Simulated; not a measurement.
# PrC2Ni, a composed functional: a self-consistent calculation at fixed positions

Program: an electronic-structure code (development build), plane waves with its own PAW datasets. The cell is a known structure type with other elements put in, at an estimated volume. It was generated, and needn't be a real material.

## Input

Lengths are in Å, energies in eV and positions fractional. Keys for the starting density, mixing and convergence are left out.

```yaml
crystal:
  lattice:
    - [-3.65674067, 0.0, 0.0]
    - [0.0, -2.31119988, 3.09772856]
    - [0.0, 2.31119988, 3.09772856]
  atoms:
    - { symbol: Pr, position: [0.0, 0.0, 0.0] }
    - { symbol: C, position: [0.5, 0.145, 0.453] }
    - { symbol: C, position: [0.5, 0.453, 0.145] }
    - { symbol: Ni, position: [0.5, 0.622, 0.622] }
kpoints:
  mp_grid: { grid: [5, 5, 5], shift: [0.5, 0.0, 0.0] }
magnetization:
  spin_polarized: false
scf:
  occupations: { method: gaussian, width: 0.2217 }
  lower_state_search: "off"
hamiltonian:
  pseudopotentials: { kind: paw }
  xc: { exchange: { rpbe: 0.28, rpw86: 0.72 }, correlation: pbe }
basis:
  ecutwfc: 420
```

## Result

- Free energy: -13348.4165 eV per cell, -3337.1041 eV per atom (its zero depends on the PAW datasets)
- Energy extrapolated to zero smearing: -13348.2544 eV per cell
- Valence electrons: 39
- k-points at the start of the run: 27
- Spin: not polarised

Electrons near each atom are the smooth valence density's integral over a sphere (radii in Å: Pr 1.40, C 1.06, Ni 1.38). The spheres may overlap, only waves up to 11 Å⁻¹ are summed, and the values aren't ionic charges.

| Atom | Electrons |
|---|---|
| Pr 1 | 10.51 |
| C 2 | 4.12 |
| C 3 | 4.12 |
| Ni 4 | 18.26 |

Long-wave Fourier components of the smooth valence density, as its integral over the cell times exp(-iG·r), in electrons:

| h k l | d, Å | Re | Im |
|---|---|---|---|
| 0 0 1 | 3.705 | -4.41 | 7.29 |
| 0 1 0 | 3.705 | -4.41 | 7.29 |
| 1 0 0 | 3.657 | -13.2 | 0.00 |
| 0 1 1 | 3.098 | 2.30 | -11.0 |
| 1 0 1 | 2.603 | 14.2 | -6.62 |
| 1 0 -1 | 2.603 | 14.2 | 6.62 |
| 1 1 0 | 2.603 | 14.2 | -6.62 |
| 1 -1 0 | 2.603 | 14.2 | 6.62 |
| 1 1 1 | 2.364 | 6.02 | 9.85 |
| 1 -1 -1 | 2.364 | 6.02 | -9.85 |
| 0 1 -1 | 2.311 | 13.8 | 0.00 |
| 1 1 -1 | 1.954 | -7.13 | 0.00 |
| 1 -1 1 | 1.954 | -7.13 | 0.00 |
| 0 1 2 | 1.885 | 9.49 | 8.14 |

This state isn't known to be the ground state.
